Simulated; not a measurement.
# Mo2Eu2Ag2, r2SCAN: a self-consistent calculation at fixed positions

Program: an electronic-structure code (development build), plane waves with its own PAW datasets. The cell is a known structure type with other elements put in, at an estimated volume. It was generated, and needn't be a real material.

## Input

Lengths are in Å, energies in eV and positions fractional. Keys for the starting density, mixing and convergence are left out.

```yaml
crystal:
  lattice:
    - [2.2444901, 3.88756996, 0.0]
    - [-2.2444901, 3.88756996, 0.0]
    - [0.0, 0.0, 7.81960602]
  atoms:
    - { symbol: Mo, position: [0.3333, 0.3334, 0.25] }
    - { symbol: Mo, position: [0.6666, 0.6667, 0.75] }
    - { symbol: Eu, position: [0.0, 0.0, 0.0] }
    - { symbol: Eu, position: [0.0, 0.0, 0.5] }
    - { symbol: Ag, position: [0.3333, 0.3334, 0.75] }
    - { symbol: Ag, position: [0.6666, 0.6667, 0.25] }
kpoints:
  mp_grid: { grid: [5, 5, 3], shift: [0.0, 0.0, 0.0] }
magnetization:
  spin_polarized: false
scf:
  occupations: { method: fermi_dirac }
  lower_state_search: standard
hamiltonian:
  pseudopotentials: { kind: paw }
  xc: r2scan
basis:
  ecutwfc: 500
```

## Result

- Free energy: -42683.6915 eV per cell, -7113.9486 eV per atom (its zero depends on the PAW datasets)
- Energy extrapolated to zero smearing: -42683.4746 eV per cell
- Valence electrons: 100
- k-points at the start of the run: 18
- Spin: not polarised

Electrons near each atom are the smooth valence density's integral over a sphere (radii in Å: Mo 1.40, Eu 1.40, Ag 1.40). The spheres may overlap, only waves up to 11 Å⁻¹ are summed, and the values aren't ionic charges.

| Atom | Electrons |
|---|---|
| Mo 1 | 12.57 |
| Mo 2 | 12.57 |
| Eu 3 | 14.70 |
| Eu 4 | 14.70 |
| Ag 5 | 18.37 |
| Ag 6 | 18.37 |

Long-wave Fourier components of the smooth valence density, as its integral over the cell times exp(-iG·r), in electrons:

| h k l | d, Å | Re | Im |
|---|---|---|---|
| 0 0 2 | 3.910 | -25.5 | 0.00 |
| 0 1 0 | 3.888 | -1.03 | 0.01 |
| 1 0 0 | 3.888 | -1.03 | -0.01 |
| 1 1 0 | 3.888 | -1.02 | 0.00 |
| 0 1 1 | 3.481 | 8.75 | 0.00 |
| 0 1 -1 | 3.481 | -8.75 | 0.00 |
| 1 0 1 | 3.481 | 8.75 | 0.00 |
| 1 0 -1 | 3.481 | -8.75 | 0.00 |
| 1 1 1 | 3.481 | -8.75 | 0.00 |
| 1 1 -1 | 3.481 | 8.75 | 0.00 |
| 0 1 2 | 2.757 | 36.3 | -0.01 |
| 0 1 -2 | 2.757 | 36.3 | -0.01 |
| 1 0 2 | 2.757 | 36.3 | 0.01 |
| 1 0 -2 | 2.757 | 36.3 | 0.01 |

This state isn't known to be the ground state.
